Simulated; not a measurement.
# BiNa3, r2SCAN: a self-consistent calculation at fixed positions

Program: an electronic-structure code (development build), plane waves with its own PAW datasets. The cell is a known structure type with other elements put in, then strained and with its atoms displaced. It was generated, and needn't be a real material.

## Input

Lengths are in Å, energies in eV and positions fractional. Keys for the starting density, mixing and convergence are left out.

```yaml
crystal:
  lattice:
    - [-0.075707, 3.224142, 3.252603]
    - [3.225346, -0.052035, 3.228931]
    - [3.201895, 3.177019, -0.028584]
  atoms:
    - { symbol: Bi, position: [0.008394, 0.020295, 0.994827] }
    - { symbol: Na, position: [0.514726, 0.505441, 0.497195] }
    - { symbol: Na, position: [0.259548, 0.262658, 0.238447] }
    - { symbol: Na, position: [0.751742, 0.76794, 0.732253] }
kpoints:
  mp_grid: { grid: [5, 5, 5], shift: [0.0, 0.5, 0.5] }
magnetization:
  spin_polarized: false
scf:
  occupations: { method: gaussian, width: 0.0631 }
  lower_state_search: "off"
hamiltonian:
  pseudopotentials: { kind: paw }
  xc: r2scan
basis:
  ecutwfc: 500
```

## Result

- Free energy: -16876.4474 eV per cell, -4219.1118 eV per atom (its zero depends on the PAW datasets)
- Energy extrapolated to zero smearing: -16876.4474 eV per cell
- Valence electrons: 42
- k-points at the start of the run: 63
- Spin: not polarised

Electrons near each atom are the smooth valence density's integral over a sphere (radii in Å: Bi 1.40, Na 1.40). The spheres may overlap, only waves up to 11 Å⁻¹ are summed, and the values aren't ionic charges.

| Atom | Electrons |
|---|---|
| Bi 1 | 13.34 |
| Na 2 | 8.45 |
| Na 3 | 8.69 |
| Na 4 | 8.68 |

Long-wave Fourier components of the smooth valence density, as the integral over the cell of the density times exp(-iG·r), in electrons:

| h k l | d, Å | Re | Im |
|---|---|---|---|
| 1 0 0 | 3.802 | 2.49 | 0.15 |
| 0 1 0 | 3.766 | 2.93 | -1.05 |
| 0 0 1 | 3.729 | 2.42 | 0.17 |
| 1 1 1 | 3.686 | 2.96 | -0.68 |
| 1 1 0 | 3.255 | 1.73 | -0.62 |
| 0 1 1 | 3.250 | 1.75 | -0.88 |
| 1 0 1 | 3.225 | 1.76 | -1.45 |
| 1 -1 0 | 2.325 | 23.1 | 0.78 |
| 1 0 -1 | 2.318 | 22.9 | -2.60 |
| 0 1 -1 | 2.293 | 22.6 | -3.34 |
| 2 1 1 | 2.289 | 22.6 | -3.12 |
| 1 2 1 | 2.281 | 22.4 | -3.86 |
| 1 1 2 | 2.255 | 22.5 | -0.53 |
| 1 -1 -1 | 1.984 | -0.92 | 0.57 |

This state isn't known to be the ground state.
